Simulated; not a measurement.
# Ca8Ga8Pt8, LDA: a self-consistent calculation at fixed positions

Program: an electronic-structure code (development build), plane waves with its own PAW datasets. The cell is disordered. It was generated, and needn't be a real material.

## Input

Lengths are in Å, energies in eV and positions fractional. Keys for the starting density, mixing and convergence are left out.

```yaml
crystal:
  lattice:
    - [8.617584, 1.312098, 1.361479]
    - [0.135692, 7.722958, -1.379254]
    - [0.305241, 1.186844, 7.409272]
  atoms:
    - { symbol: Ca, position: [0.373878, 0.00315, 0.252168] }
    - { symbol: Ca, position: [0.749508, 0.865961, 0.831118] }
    - { symbol: Ca, position: [0.33577, 0.600854, 0.084985] }
    - { symbol: Ca, position: [0.696345, 0.793533, 0.286402] }
    - { symbol: Ca, position: [0.099988, 0.136945, 0.588138] }
    - { symbol: Ca, position: [0.990342, 0.551813, 0.060192] }
    - { symbol: Ca, position: [0.677258, 0.281976, 0.687991] }
    - { symbol: Ca, position: [0.118517, 0.760939, 0.727254] }
    - { symbol: Ga, position: [0.87332, 0.056105, 0.158148] }
    - { symbol: Ga, position: [0.129682, 0.05337, 0.940396] }
    - { symbol: Ga, position: [0.644335, 0.453792, 0.36899] }
    - { symbol: Ga, position: [0.571624, 0.634997, 0.675101] }
    - { symbol: Ga, position: [0.893213, 0.264867, 0.91453] }
    - { symbol: Ga, position: [0.929015, 0.443189, 0.49915] }
    - { symbol: Ga, position: [0.855277, 0.991108, 0.483364] }
    - { symbol: Ga, position: [0.356258, 0.445366, 0.683528] }
    - { symbol: Pt, position: [0.411713, 0.895985, 0.871827] }
    - { symbol: Pt, position: [0.340487, 0.24708, 0.95934] }
    - { symbol: Pt, position: [0.08919, 0.24279, 0.22867] }
    - { symbol: Pt, position: [0.428179, 0.112604, 0.601972] }
    - { symbol: Pt, position: [0.673675, 0.518482, 0.02876] }
    - { symbol: Pt, position: [0.619083, 0.192896, 0.06847] }
    - { symbol: Pt, position: [0.060434, 0.726576, 0.366595] }
    - { symbol: Pt, position: [0.397597, 0.682086, 0.439735] }
kpoints:
  mp_grid: { grid: [2, 3, 3], shift: [0.5, 0.0, 0.0] }
magnetization:
  spin_polarized: false
scf:
  occupations: { method: gaussian, width: 0.2104 }
  lower_state_search: "off"
hamiltonian:
  pseudopotentials: { kind: paw }
  xc: lda
basis:
  ecutwfc: 420
```

## Result

- Free energy: -141804.3203 eV per cell, -5908.5133 eV per atom (its zero depends on the PAW datasets)
- Energy extrapolated to zero smearing: -141804.1758 eV per cell
- Valence electrons: 328
- k-points at the start of the run: 9
- Spin: not polarised

Electrons near each atom are the smooth valence density's integral over a sphere (radii in Å: Ca 1.40, Ga 1.40, Pt 1.40). The spheres may overlap, only waves up to 11 Å⁻¹ are summed, and the values aren't ionic charges.

| Atom | Electrons |
|---|---|
| Ca 1 | 8.63 |
| Ca 2 | 8.55 |
| Ca 3 | 8.59 |
| Ca 4 | 8.63 |
| Ca 5 | 8.68 |
| Ca 6 | 8.62 |
| Ca 7 | 8.71 |
| Ca 8 | 8.59 |
| Ga 9 | 12.27 |
| Ga 10 | 12.39 |
| Ga 11 | 12.10 |
| Ga 12 | 12.22 |
| Ga 13 | 12.30 |
| Ga 14 | 11.95 |
| Ga 15 | 12.18 |
| Ga 16 | 12.13 |
| Pt 17 | 17.05 |
| Pt 18 | 17.07 |
| Pt 19 | 17.06 |
| Pt 20 | 16.95 |
| Pt 21 | 17.04 |
| Pt 22 | 17.02 |
| Pt 23 | 16.91 |
| Pt 24 | 17.06 |

Long-wave Fourier components of the smooth valence density, as the integral over the cell of the density times exp(-iG·r), in electrons:

| h k l | d, Å | Re | Im |
|---|---|---|---|
| 1 0 0 | 8.527 | -18.3 | -0.88 |
| 0 1 0 | 7.764 | 4.57 | -21.8 |
| 0 0 1 | 7.325 | 12.5 | -2.54 |
| 1 0 1 | 6.281 | 8.45 | -26.1 |
| 1 1 0 | 6.200 | 17.6 | -25.8 |
| 0 1 -1 | 5.461 | 7.48 | -41.2 |
| 1 -1 0 | 5.371 | 6.62 | -5.46 |
| 0 1 1 | 5.205 | 16.0 | -27.2 |
| 1 1 1 | 5.044 | -5.99 | -14.1 |
| 1 0 -1 | 5.036 | -19.4 | 33.6 |
| 1 -1 1 | 4.736 | 8.79 | -5.69 |
| 1 1 -1 | 4.472 | -9.72 | -5.84 |
| 2 0 0 | 4.263 | 18.5 | 13.0 |
| 2 0 1 | 4.097 | -45.5 | -13.0 |

This state isn't known to be the ground state.
